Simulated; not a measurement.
# Ba2SrWO6, r2SCAN: a self-consistent calculation at fixed positions

Program: an electronic-structure code (development build), plane waves with its own PAW datasets. The cell is a slab in vacuum. It was generated, and needn't be a real material.

## Input

Lengths are in Å, energies in eV and positions fractional. Keys for the starting density, mixing and convergence are left out.

```yaml
crystal:
  lattice:
    - [5.882318, 0.0, 0.0]
    - [-2.861133, 9.73622, 0.0]
    - [0.0, 0.0, 19.01332139]
  atoms:
    - { symbol: Ba, position: [0.092886, 0.534656, 0.5196357] }
    - { symbol: Ba, position: [0.707589, 0.812026, 0.44793508] }
    - { symbol: Sr, position: [0.912178, 0.177503, 0.48794742] }
    - { symbol: W, position: [0.284523, 0.907913, 0.55294502], spin: 1.0 }
    - { symbol: O, position: [0.227493, 0.810127, 0.4586473] }
    - { symbol: O, position: [0.249029, 0.314635, 0.44950201] }
    - { symbol: O, position: [0.565561, 0.543477, 0.51384251] }
    - { symbol: O, position: [0.558647, 0.039155, 0.52302348] }
    - { symbol: O, position: [0.697833, 0.306261, 0.44705498] }
    - { symbol: O, position: [0.116953, 0.044394, 0.5143563] }
kpoints:
  mp_grid: { grid: [3, 2, 1], shift: [0.0, 0.0, 0.0] }
magnetization:
  spin_polarized: true
scf:
  occupations: { method: fermi_dirac }
hamiltonian:
  pseudopotentials: { kind: paw }
  xc: r2scan
efield:
  axis: 3
  dipole_correction: true
  amplitude: -0.037
basis:
  ecutwfc: 500
```

## Result

- Free energy: -29285.8302 eV per cell, -2928.5830 eV per atom (its zero depends on the PAW datasets)
- Energy extrapolated to zero smearing: -29285.7691 eV per cell
- Valence electrons: 80
- k-points at the start of the run: 4
- Spin: collinear
- Total spin moment of the cell: about 0.0 μB

Electrons near each atom are the smooth valence density's integral over a sphere (radii in Å: Ba 1.40, Sr 1.40, W 1.40, O 0.95). The spheres may overlap, only waves up to 11 Å⁻¹ are summed, and the values aren't ionic charges. The spin moments are the program's own, from other spheres that don't overlap.

| Atom | Electrons | Spin moment, μB |
|---|---|---|
| Ba 1 | 7.30 | 0.04 |
| Ba 2 | 7.29 | 0.01 |
| Sr 3 | 8.45 | -0.04 |
| W 4 | 12.48 | 0.68 |
| O 5 | 5.59 | 0.08 |
| O 6 | 5.36 | -0.96 |
| O 7 | 5.38 | -0.63 |
| O 8 | 5.69 | -0.01 |
| O 9 | 5.36 | -0.95 |
| O 10 | 5.63 | 0.01 |

Long-wave Fourier components of the smooth valence density, as its integral over the cell times exp(-iG·r), in electrons:

| h k l | d, Å | Re | Im |
|---|---|---|---|
| 0 0 1 | 19.013 | -76.4 | -1.59 |
| 0 1 0 | 9.736 | 13.0 | 1.64 |
| 0 0 2 | 9.507 | 66.5 | 2.94 |
| 0 1 1 | 8.666 | -15.1 | 1.87 |
| 0 1 -1 | 8.666 | -9.43 | -4.13 |
| 0 1 2 | 6.802 | 15.3 | -5.58 |
| 0 1 -2 | 6.802 | 5.15 | 5.21 |
| 0 0 3 | 6.338 | -52.4 | -3.72 |
| 1 0 0 | 5.644 | 0.35 | -9.84 |
| 1 -1 0 | 5.618 | -8.62 | -0.74 |
| 1 0 1 | 5.410 | 4.01 | 8.75 |
| 1 0 -1 | 5.410 | -5.13 | 9.76 |
| 1 -1 1 | 5.388 | 11.1 | -3.16 |
| 1 -1 -1 | 5.388 | 5.09 | 4.02 |

This state isn't known to be the ground state.
